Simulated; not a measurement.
# VN, PBE: a self-consistent calculation at fixed positions

Program: an electronic-structure code (development build), plane waves with its own PAW datasets. The cell matches entry 1011318 of the Crystallography Open Database, at 0.926 times its volume per atom.

## Input

Lengths are in Å, energies in eV and positions fractional. Keys for the starting density, mixing and convergence are left out.

```yaml
crystal:
  lattice:
    - [0.0, 2.085639, 2.085639]
    - [2.085639, 0.0, 2.085639]
    - [2.085639, 2.085639, 0.0]
  atoms:
    - { symbol: V, position: [0.0, 0.0, 0.0] }
    - { symbol: "N", position: [0.5, 0.5, 0.5] }
kpoints:
  mp_grid: { grid: [7, 7, 7], shift: [0.0, 0.0, 0.0] }
magnetization:
  spin_polarized: false
scf:
  occupations: { method: tetrahedron }
  lower_state_search: "off"
hamiltonian:
  pseudopotentials: { kind: paw }
  xc: pbe
basis:
  ecutwfc: 420
```

## Result

- Free energy: -3298.3306 eV per cell, -1649.1653 eV per atom (its zero depends on the PAW datasets)
- Valence electrons: 18
- k-points at the start of the run: 20
- Spin: not polarised

Electrons near each atom are the smooth valence density's integral over a sphere (radii in Å: V 1.40, N 1.02). The spheres may overlap, only waves up to 11 Å⁻¹ are summed, and the values aren't ionic charges.

| Atom | Electrons |
|---|---|
| V 1 | 12.90 |
| N 2 | 5.03 |

Long-wave Fourier components of the smooth valence density, as its integral over the cell times exp(-iG·r), in electrons:

| h k l | d, Å | Re | Im |
|---|---|---|---|
| 0 0 1 | 2.408 | 4.20 | 0.00 |
| 0 1 0 | 2.408 | 4.20 | 0.00 |
| 1 0 0 | 2.408 | 4.20 | 0.00 |
| 1 1 1 | 2.408 | 4.20 | 0.00 |
| 0 1 1 | 2.086 | 8.19 | 0.00 |
| 1 0 1 | 2.086 | 8.19 | 0.00 |
| 1 1 0 | 2.086 | 8.19 | 0.00 |
| 0 1 -1 | 1.475 | 4.59 | 0.00 |
| 1 0 -1 | 1.475 | 4.59 | 0.00 |
| 1 1 2 | 1.475 | 4.59 | 0.00 |
| 1 2 1 | 1.475 | 4.59 | 0.00 |
| 1 -1 0 | 1.475 | 4.59 | 0.00 |
| 2 1 1 | 1.475 | 4.59 | 0.00 |
| 0 1 2 | 1.258 | 2.00 | 0.00 |

This state isn't known to be the ground state.
